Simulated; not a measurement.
# Sn2Mo6, a composed functional: a self-consistent calculation at fixed positions

Program: an electronic-structure code (development build), plane waves with its own PAW datasets. The cell is a known structure type with other elements put in, then strained and with its atoms displaced. It was generated, and needn't be a real material.

## Input

Lengths are in Å, energies in eV and positions fractional. Keys for the starting density, mixing and convergence are left out.

```yaml
crystal:
  lattice:
    - [3.076034, 5.487039, -0.122137]
    - [-6.218445, 0.038317, 0.137245]
    - [-0.110462, -0.049734, 4.799303]
  atoms:
    - { symbol: Sn, position: [0.644285, 0.275698, 0.265175] }
    - { symbol: Sn, position: [0.36194, 0.678483, 0.784369] }
    - { symbol: Mo, position: [0.666541, 0.849805, 0.243417] }
    - { symbol: Mo, position: [0.805575, 0.659168, 0.739185] }
    - { symbol: Mo, position: [0.223401, 0.885333, 0.242598] }
    - { symbol: Mo, position: [0.352326, 0.233416, 0.741615] }
    - { symbol: Mo, position: [0.167011, 0.348738, 0.286355] }
    - { symbol: Mo, position: [0.854033, 0.186834, 0.75101] }
kpoints:
  mp_grid: { grid: [3, 4, 4], shift: [0.0, 0.0, 0.5] }
magnetization:
  spin_polarized: false
scf:
  occupations: { method: fermi_dirac }
  lower_state_search: "off"
hamiltonian:
  pseudopotentials: { kind: paw }
  xc: { exchange: r2scan, correlation: pbe }
basis:
  ecutwfc: 500
```

## Result

- Free energy: -41871.3277 eV per cell, -5233.9160 eV per atom (its zero depends on the PAW datasets)
- Energy extrapolated to zero smearing: -41871.1942 eV per cell
- Valence electrons: 112
- k-points at the start of the run: 24
- Spin: not polarised

Electrons near each atom are the smooth valence density's integral over a sphere (radii in Å: Sn 1.40, Mo 1.40). The spheres may overlap, only waves up to 11 Å⁻¹ are summed, and the values aren't ionic charges.

| Atom | Electrons |
|---|---|
| Sn 1 | 12.47 |
| Sn 2 | 12.39 |
| Mo 3 | 12.44 |
| Mo 4 | 12.30 |
| Mo 5 | 12.38 |
| Mo 6 | 12.49 |
| Mo 7 | 12.40 |
| Mo 8 | 12.37 |

Long-wave Fourier components of the smooth valence density, as its integral over the cell times exp(-iG·r), in electrons:

| h k l | d, Å | Re | Im |
|---|---|---|---|
| 1 0 0 | 5.505 | -8.71 | -0.34 |
| 0 1 0 | 5.441 | 1.32 | -5.82 |
| 1 -1 0 | 5.381 | 0.64 | 6.23 |
| 0 0 1 | 4.795 | -1.46 | 0.04 |
| 1 -1 -1 | 3.671 | -0.79 | -6.39 |
| 1 0 -1 | 3.653 | 1.11 | -2.36 |
| 0 1 1 | 3.651 | -0.21 | -5.20 |
| 1 0 1 | 3.579 | -4.63 | 0.97 |
| 0 1 -1 | 3.546 | 2.89 | 14.8 |
| 1 -1 1 | 3.496 | -3.06 | 9.02 |
| 1 1 0 | 3.178 | -1.13 | -1.35 |
| 2 -1 0 | 3.142 | 1.03 | 1.95 |
| 1 -2 0 | 3.107 | -2.00 | -3.33 |
| 2 0 0 | 2.752 | -25.7 | 3.73 |

This state isn't known to be the ground state.
